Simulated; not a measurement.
# Se4I4As4, r2SCAN: a self-consistent calculation at fixed positions

Program: an electronic-structure code (development build), plane waves with its own PAW datasets. The cell is a slab in vacuum. It was generated, and needn't be a real material.

## Input

Lengths are in Å, energies in eV and positions fractional. Keys for the starting density, mixing and convergence are left out.

```yaml
crystal:
  lattice:
    - [4.222474, 0.0, 0.0]
    - [0.113443, 8.885605, 0.0]
    - [0.0, 0.0, 25.53339629]
  atoms:
    - { symbol: Se, position: [0.065403, 0.902158, 0.32919572] }
    - { symbol: Se, position: [0.565829, 0.61705, 0.3859337] }
    - { symbol: Se, position: [0.006321, 0.162883, 0.57417875] }
    - { symbol: Se, position: [0.454493, 0.456773, 0.52951339] }
    - { symbol: I, position: [0.498573, 0.790563, 0.61965943] }
    - { symbol: I, position: [0.960871, 0.832632, 0.49972189] }
    - { symbol: I, position: [0.534192, 0.361115, 0.68005272] }
    - { symbol: I, position: [0.051324, 0.27919, 0.42375353] }
    - { symbol: As, position: [0.136048, 0.650153, 0.31994728] }
    - { symbol: As, position: [0.626369, 0.874276, 0.40561982] }
    - { symbol: As, position: [0.89136, 0.424655, 0.59520196] }
    - { symbol: As, position: [0.364755, 0.183616, 0.50843132] }
kpoints:
  mp_grid: { grid: [4, 2, 1], shift: [0.0, 0.0, 0.0] }
magnetization:
  spin_polarized: false
scf:
  occupations: { method: fermi_dirac }
hamiltonian:
  pseudopotentials: { kind: paw }
  xc: r2scan
basis:
  ecutwfc: 500
efield:
  axis: 3
  dipole_correction: true
```

## Result

- Free energy: -71482.5767 eV per cell, -5956.8814 eV per atom (its zero depends on the PAW datasets)
- Energy extrapolated to zero smearing: -71482.4972 eV per cell
- Valence electrons: 192
- k-points at the start of the run: 6
- Spin: not polarised

Electrons near each atom are the smooth valence density's integral over a sphere (radii in Å: Se 1.40, I 1.40, As 1.40). The spheres may overlap, only waves up to 11 Å⁻¹ are summed, and the values aren't ionic charges.

| Atom | Electrons |
|---|---|
| Se 1 | 15.02 |
| Se 2 | 14.97 |
| Se 3 | 15.10 |
| Se 4 | 14.93 |
| I 5 | 14.96 |
| I 6 | 14.96 |
| I 7 | 15.03 |
| I 8 | 15.07 |
| As 9 | 13.92 |
| As 10 | 13.76 |
| As 11 | 13.81 |
| As 12 | 13.97 |

Long-wave Fourier components of the smooth valence density, as the integral over the cell of the density times exp(-iG·r), in electrons:

| h k l | d, Å | Re | Im |
|---|---|---|---|
| 0 0 1 | 25.533 | -147 | -7.93 |
| 0 0 2 | 12.767 | 49.9 | 4.40 |
| 0 1 0 | 8.886 | -11.9 | 5.42 |
| 0 0 3 | 8.511 | 21.1 | 9.60 |
| 0 1 1 | 8.392 | 40.2 | -9.79 |
| 0 1 -1 | 8.392 | -28.3 | 15.4 |
| 0 1 2 | 7.293 | -29.7 | -6.41 |
| 0 1 -2 | 7.293 | 40.7 | -32.9 |
| 0 0 4 | 6.383 | -29.9 | -21.9 |
| 0 1 3 | 6.146 | -3.22 | 25.2 |
| 0 1 -3 | 6.146 | -18.6 | 33.2 |
| 0 1 4 | 5.184 | 21.2 | -24.1 |
| 0 1 -4 | 5.184 | -6.12 | -19.2 |
| 0 0 5 | 5.107 | 4.12 | 22.3 |

This state isn't known to be the ground state.
